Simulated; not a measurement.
# Yb4Pt8Si4, PBE: a self-consistent calculation at fixed positions

Program: an electronic-structure code (development build), plane waves with its own PAW datasets. The cell is strained, with displaced atoms. It was generated, and needn't be a real material.

## Input

Lengths are in Å, energies in eV and positions fractional. Keys for the starting density, mixing and convergence are left out.

```yaml
crystal:
  lattice:
    - [7.383445, -0.030324, 0.007225]
    - [-0.029188, 7.082765, 0.01401]
    - [0.005441, 0.01096, 5.578947]
  atoms:
    - { symbol: Yb, position: [0.01651, 0.26904, 0.635405] }
    - { symbol: Yb, position: [0.481365, 0.748856, 0.120489] }
    - { symbol: Yb, position: [0.529645, 0.255211, 0.862472] }
    - { symbol: Yb, position: [0.973839, 0.753787, 0.35727] }
    - { symbol: Pt, position: [0.178163, 0.044647, 0.087028] }
    - { symbol: Pt, position: [0.317338, 0.943237, 0.585813] }
    - { symbol: Pt, position: [0.683083, 0.460522, 0.4048] }
    - { symbol: Pt, position: [0.819973, 0.55478, 0.920275] }
    - { symbol: Pt, position: [0.829447, 0.957122, 0.898726] }
    - { symbol: Pt, position: [0.686262, 0.048346, 0.406603] }
    - { symbol: Pt, position: [0.314976, 0.55134, 0.59249] }
    - { symbol: Pt, position: [0.189397, 0.454773, 0.094786] }
    - { symbol: Si, position: [0.376832, 0.245462, 0.367824] }
    - { symbol: Si, position: [0.120261, 0.762825, 0.862371] }
    - { symbol: Si, position: [0.879999, 0.258514, 0.116927] }
    - { symbol: Si, position: [0.63304, 0.749408, 0.613442] }
kpoints:
  mp_grid: { grid: [3, 3, 3], shift: [0.5, 0.5, 0.0] }
magnetization:
  spin_polarized: false
scf:
  occupations: { method: fermi_dirac }
  lower_state_search: "off"
hamiltonian:
  pseudopotentials: { kind: paw }
  xc: pbe
basis:
  ecutwfc: 420
```

## Result

- Free energy: -157923.5802 eV per cell, -9870.2238 eV per atom (its zero depends on the PAW datasets)
- Energy extrapolated to zero smearing: -157923.2260 eV per cell
- Valence electrons: 256
- k-points at the start of the run: 14
- Spin: not polarised

Electrons near each atom are the smooth valence density's integral over a sphere (radii in Å: Yb 1.40, Pt 1.40, Si 1.40). The spheres may overlap, only waves up to 11 Å⁻¹ are summed, and the values aren't ionic charges.

| Atom | Electrons |
|---|---|
| Yb 1 | 22.07 |
| Yb 2 | 22.06 |
| Yb 3 | 22.05 |
| Yb 4 | 22.10 |
| Pt 5 | 17.07 |
| Pt 6 | 17.04 |
| Pt 7 | 17.07 |
| Pt 8 | 17.09 |
| Pt 9 | 17.07 |
| Pt 10 | 17.03 |
| Pt 11 | 17.02 |
| Pt 12 | 17.01 |
| Si 13 | 3.55 |
| Si 14 | 3.72 |
| Si 15 | 3.66 |
| Si 16 | 3.68 |

Long-wave Fourier components of the smooth valence density, as its integral over the cell times exp(-iG·r), in electrons:

| h k l | d, Å | Re | Im |
|---|---|---|---|
| 1 0 0 | 7.383 | 2.11 | 2.30 |
| 0 1 0 | 7.082 | -2.87 | 2.91 |
| 0 0 1 | 5.579 | 1.98 | 0.00 |
| 1 -1 0 | 5.132 | -0.51 | 0.64 |
| 1 1 0 | 5.090 | 2.39 | 0.15 |
| 1 0 1 | 4.455 | -7.49 | -0.57 |
| 1 0 -1 | 4.447 | -8.27 | 0.23 |
| 0 1 1 | 4.391 | 34.6 | 0.31 |
| 0 1 -1 | 4.374 | -34.0 | 1.15 |
| 1 -1 -1 | 3.780 | 18.5 | 2.12 |
| 1 -1 1 | 3.774 | 13.2 | -4.73 |
| 1 1 1 | 3.768 | -10.1 | 0.94 |
| 1 1 -1 | 3.752 | -10.5 | -2.94 |
| 2 0 0 | 3.692 | 2.94 | 1.66 |

This state isn't known to be the ground state.
